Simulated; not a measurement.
# Ni5Eu, revPBE: a self-consistent calculation at fixed positions

Program: an electronic-structure code (development build), plane waves with its own PAW datasets. The cell is a slab in vacuum. It was generated, and needn't be a real material.

## Input

Lengths are in Å, energies in eV and positions fractional. Keys for the starting density, mixing and convergence are left out.

```yaml
crystal:
  lattice:
    - [6.365536, 0.0, 0.0]
    - [-0.717692, -6.503412, 0.0]
    - [0.0, 0.0, 18.33150993]
  atoms:
    - { symbol: Ni, position: [0.227376, 0.421995, 0.46368248] }
    - { symbol: Ni, position: [0.590701, 0.733012, 0.48203548] }
    - { symbol: Eu, position: [0.90084, 0.074065, 0.48593337] }
    - { symbol: Ni, position: [0.199375, 0.759465, 0.53631752] }
    - { symbol: Ni, position: [0.914856, 0.597017, 0.47142264] }
    - { symbol: Ni, position: [0.382561, 0.069265, 0.49231746] }
kpoints:
  mp_grid: { grid: [3, 3, 1], shift: [0.5, 0.0, 0.0] }
magnetization:
  spin_polarized: false
scf:
  occupations: { method: fermi_dirac }
  lower_state_search: "off"
hamiltonian:
  pseudopotentials: { kind: paw }
  xc: revpbe
efield:
  axis: 3
  dipole_correction: true
basis:
  ecutwfc: 420
```

## Result

- Free energy: -37976.3580 eV per cell, -6329.3930 eV per atom (its zero depends on the PAW datasets)
- Energy extrapolated to zero smearing: -37975.6444 eV per cell
- Valence electrons: 107
- k-points at the start of the run: 5
- Spin: not polarised

Electrons near each atom are the smooth valence density's integral over a sphere (radii in Å: Ni 1.38, Eu 1.40). The spheres may overlap, only waves up to 11 Å⁻¹ are summed, and the values aren't ionic charges.

| Atom | Electrons |
|---|---|
| Ni 1 | 17.20 |
| Ni 2 | 17.22 |
| Eu 3 | 14.68 |
| Ni 4 | 17.30 |
| Ni 5 | 17.35 |
| Ni 6 | 17.20 |

Long-wave Fourier components of the smooth valence density, as its integral over the cell times exp(-iG·r), in electrons:

| h k l | d, Å | Re | Im |
|---|---|---|---|
| 0 0 1 | 18.331 | -104 | -7.53 |
| 0 0 2 | 9.166 | 97.2 | 14.4 |
| 0 1 0 | 6.503 | -1.33 | 21.8 |
| 1 0 0 | 6.327 | 7.09 | -17.9 |
| 0 1 1 | 6.129 | -1.96 | -16.9 |
| 0 1 -1 | 6.129 | 3.69 | -25.5 |
| 0 0 3 | 6.111 | -86.4 | -20.3 |
| 1 0 1 | 5.981 | -4.09 | 16.4 |
| 1 0 -1 | 5.981 | -9.15 | 18.0 |
| 0 1 2 | 5.304 | 5.75 | 11.2 |
| 0 1 -2 | 5.304 | -4.85 | 27.7 |
| 1 0 2 | 5.207 | 0.39 | -13.7 |
| 1 0 -2 | 5.207 | 10.1 | -16.6 |
| 1 -1 0 | 4.806 | -6.07 | 3.63 |

This state isn't known to be the ground state.
